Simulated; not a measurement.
# O6CaBa2Ta, r2SCAN: a self-consistent calculation at fixed positions

Program: an electronic-structure code (development build), plane waves with its own PAW datasets. The cell is a known structure type with other elements put in, then strained and with its atoms displaced. It was generated, and needn't be a real material.

## Input

Lengths are in Å, energies in eV and positions fractional. Keys for the starting density, mixing and convergence are left out.

```yaml
crystal:
  lattice:
    - [0.062532, 6.025917, 0.038531]
    - [5.982701, 0.062532, 0.055591]
    - [2.983258, 3.016944, -4.196581]
  atoms:
    - { symbol: O, position: [0.272122, 0.209416, 0.01694] }
    - { symbol: O, position: [0.199369, 0.662635, 0.031493] }
    - { symbol: O, position: [0.780176, 0.79577, 0.918086] }
    - { symbol: O, position: [0.779381, 0.250844, 0.992769] }
    - { symbol: Ca, position: [0.490025, 0.46889, 0.048143] }
    - { symbol: Ba, position: [0.765535, 0.28968, 0.482274] }
    - { symbol: Ba, position: [0.248784, 0.714524, 0.573744] }
    - { symbol: Ta, position: [0.024853, 0.954756, 0.996181] }
    - { symbol: O, position: [0.255763, 0.240606, 0.591982] }
    - { symbol: O, position: [0.813467, 0.822873, 0.445473] }
kpoints:
  mp_grid: { grid: [4, 4, 4], shift: [0.0, 0.0, 0.0] }
magnetization:
  spin_polarized: false
scf:
  occupations: { method: tetrahedron }
  lower_state_search: "off"
hamiltonian:
  pseudopotentials: { kind: paw }
  xc: r2scan
basis:
  ecutwfc: 500
```

## Result

- Free energy: -27118.3055 eV per cell, -2711.8305 eV per atom (its zero depends on the PAW datasets)
- Valence electrons: 79
- k-points at the start of the run: 36
- Spin: not polarised

Electrons near each atom are the smooth valence density's integral over a sphere (radii in Å: O 0.95, Ca 1.40, Ba 1.40, Ta 1.40). The spheres may overlap, only waves up to 11 Å⁻¹ are summed, and the values aren't ionic charges.

| Atom | Electrons |
|---|---|
| O 1 | 5.60 |
| O 2 | 5.81 |
| O 3 | 5.66 |
| O 4 | 5.60 |
| Ca 5 | 8.96 |
| Ba 6 | 7.39 |
| Ba 7 | 7.40 |
| Ta 8 | 11.79 |
| O 9 | 5.83 |
| O 10 | 5.65 |

Long-wave Fourier components of the smooth valence density, as its integral over the cell times exp(-iG·r), in electrons:

| h k l | d, Å | Re | Im |
|---|---|---|---|
| 1 0 0 | 4.942 | 7.37 | -2.23 |
| 0 1 0 | 4.931 | 1.43 | -0.22 |
| 1 0 1 | 4.884 | 5.94 | -1.19 |
| 0 1 1 | 4.847 | 0.69 | 2.64 |
| 1 1 1 | 4.289 | 12.9 | 0.47 |
| 0 0 1 | 4.243 | 16.1 | 2.33 |
| 1 -1 0 | 4.201 | 14.4 | -3.84 |
| 1 1 0 | 3.050 | 10.0 | 9.58 |
| 2 0 1 | 3.012 | 8.88 | -8.84 |
| 1 -1 1 | 2.992 | 8.25 | -2.22 |
| 0 2 1 | 2.990 | 9.34 | -7.00 |
| 1 1 2 | 2.984 | 11.4 | 1.19 |
| 1 -1 -1 | 2.979 | 9.09 | -3.77 |
| 2 1 1 | 2.599 | 5.80 | 0.68 |

This state isn't known to be the ground state.
